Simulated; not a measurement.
# Bi4Zn4, r2SCAN: a self-consistent calculation at fixed positions

Program: an electronic-structure code (development build), plane waves with its own PAW datasets. The cell is a slab in vacuum. It was generated, and needn't be a real material.

## Input

Lengths are in Å, energies in eV and positions fractional. Keys for the starting density, mixing and convergence are left out.

```yaml
crystal:
  lattice:
    - [4.554818, 0.0, 0.0]
    - [2.191183, -8.452165, 0.0]
    - [0.0, 0.0, 17.760823]
  atoms:
    - { symbol: Bi, position: [0.295527, 0.397007, 0.020837] }
    - { symbol: Bi, position: [0.909901, 0.149041, 0.215714] }
    - { symbol: Bi, position: [0.628023, 0.825403, 0.026993] }
    - { symbol: Bi, position: [0.127263, 0.641776, 0.252666] }
    - { symbol: Zn, position: [0.054435, 0.888744, 0.147933] }
    - { symbol: Zn, position: [0.635005, 0.604096, 0.324689] }
    - { symbol: Zn, position: [0.349927, 0.284234, 0.160318] }
    - { symbol: Zn, position: [0.980912, 0.052073, 0.357862] }
kpoints:
  mp_grid: { grid: [4, 2, 1], shift: [0.5, 0.5, 0.0] }
magnetization:
  spin_polarized: false
scf:
  occupations: { method: cold, width: 0.0414 }
  lower_state_search: "off"
hamiltonian:
  pseudopotentials: { kind: paw }
  xc: r2scan
basis:
  ecutwfc: 500
```

## Result

- Free energy: -62939.8230 eV per cell, -7867.4779 eV per atom (its zero depends on the PAW datasets)
- Energy extrapolated to zero smearing: -62939.8229 eV per cell
- Valence electrons: 108
- k-points at the start of the run: 4
- Spin: not polarised

Electrons near each atom are the smooth valence density's integral over a sphere (radii in Å: Bi 1.40, Zn 1.40). The spheres may overlap, only waves up to 11 Å⁻¹ are summed, and the values aren't ionic charges.

| Atom | Electrons |
|---|---|
| Bi 1 | 12.68 |
| Bi 2 | 12.97 |
| Bi 3 | 12.63 |
| Bi 4 | 12.87 |
| Zn 5 | 11.09 |
| Zn 6 | 11.04 |
| Zn 7 | 11.12 |
| Zn 8 | 10.87 |

Long-wave Fourier components of the smooth valence density, as its integral over the cell times exp(-iG·r), in electrons:

| h k l | d, Å | Re | Im |
|---|---|---|---|
| 0 0 1 | 17.761 | 32.6 | -72.6 |
| 0 0 2 | 8.880 | -17.5 | -14.4 |
| 0 1 0 | 8.452 | 2.80 | 3.05 |
| 0 1 1 | 7.632 | -0.86 | -5.22 |
| 0 1 -1 | 7.632 | -2.12 | 3.02 |
| 0 1 2 | 6.122 | -9.23 | -3.40 |
| 0 1 -2 | 6.122 | 6.00 | 7.59 |
| 0 0 3 | 5.920 | 14.7 | 3.70 |
| 0 1 3 | 4.849 | -13.4 | 6.59 |
| 0 1 -3 | 4.849 | -12.3 | 24.3 |
| 0 0 4 | 4.440 | 8.95 | -5.21 |
| 1 0 0 | 4.409 | 13.0 | -7.36 |
| 1 1 0 | 4.386 | 10.2 | 12.8 |
| 1 0 1 | 4.279 | -13.2 | -30.3 |

This state isn't known to be the ground state.
